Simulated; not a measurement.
# Fe2O4Tl2, PBE: a self-consistent calculation at fixed positions

Program: an electronic-structure code (development build), plane waves with its own PAW datasets. The cell is strained, with displaced atoms. It was generated, and needn't be a real material.

## Input

Lengths are in Å, energies in eV and positions fractional. Keys for the starting density, mixing and convergence are left out.

```yaml
crystal:
  lattice:
    - [5.5907, 0.128499, -0.064514]
    - [-2.684067, 4.63474, -0.099318]
    - [-0.130823, -3.26603, 4.961701]
  atoms:
    - { symbol: Fe, position: [0.381537, 0.734439, 0.114828] }
    - { symbol: Fe, position: [0.632412, 0.257338, 0.89142] }
    - { symbol: O, position: [0.524284, 0.005076, 0.475632] }
    - { symbol: O, position: [0.482297, 0.016275, 0.026375] }
    - { symbol: O, position: [0.985397, 0.478899, 0.998048] }
    - { symbol: O, position: [0.469492, 0.468883, 0.9721] }
    - { symbol: Tl, position: [0.117407, 0.212315, 0.325758] }
    - { symbol: Tl, position: [0.842809, 0.767985, 0.623935] }
kpoints:
  mp_grid: { grid: [4, 5, 4], shift: [0.0, 0.0, 0.5] }
magnetization:
  spin_polarized: false
scf:
  occupations: { method: fermi_dirac }
  lower_state_search: "off"
hamiltonian:
  pseudopotentials: { kind: paw }
  xc: pbe
basis:
  ecutwfc: 420
```

## Result

- Free energy: -34114.3627 eV per cell, -4264.2953 eV per atom (its zero depends on the PAW datasets)
- Energy extrapolated to zero smearing: -34114.2484 eV per cell
- Valence electrons: 82
- k-points at the start of the run: 40
- Spin: not polarised

Electrons near each atom are the smooth valence density's integral over a sphere (radii in Å: Fe 1.40, O 0.95, Tl 1.40). The spheres may overlap, only waves up to 11 Å⁻¹ are summed, and the values aren't ionic charges.

| Atom | Electrons |
|---|---|
| Fe 1 | 18.30 |
| Fe 2 | 17.88 |
| O 3 | 5.61 |
| O 4 | 5.77 |
| O 5 | 5.79 |
| O 6 | 5.90 |
| Tl 7 | 11.14 |
| Tl 8 | 11.15 |

Long-wave Fourier components of the smooth valence density, as its integral over the cell times exp(-iG·r), in electrons:

| h k l | d, Å | Re | Im |
|---|---|---|---|
| 0 0 1 | 4.867 | 20.1 | -2.95 |
| 1 0 0 | 4.579 | -17.2 | 2.12 |
| 0 1 -1 | 4.538 | -16.3 | -1.56 |
| 1 -1 0 | 4.466 | -11.9 | 1.95 |
| 1 0 -1 | 4.159 | 1.96 | -2.74 |
| 1 -1 1 | 3.972 | -2.14 | 0.57 |
| 0 1 0 | 3.852 | 1.32 | -2.21 |
| 0 1 -2 | 2.960 | -35.6 | 1.64 |
| 1 -1 -1 | 2.871 | -33.7 | -1.08 |
| 1 0 1 | 2.863 | -34.1 | -3.10 |
| 2 -1 0 | 2.793 | 33.1 | -1.02 |
| 1 1 -1 | 2.783 | 34.1 | -1.74 |
| 1 -2 1 | 2.677 | 32.4 | -1.52 |
| 1 0 -2 | 2.562 | -5.54 | 2.90 |

This state isn't known to be the ground state.
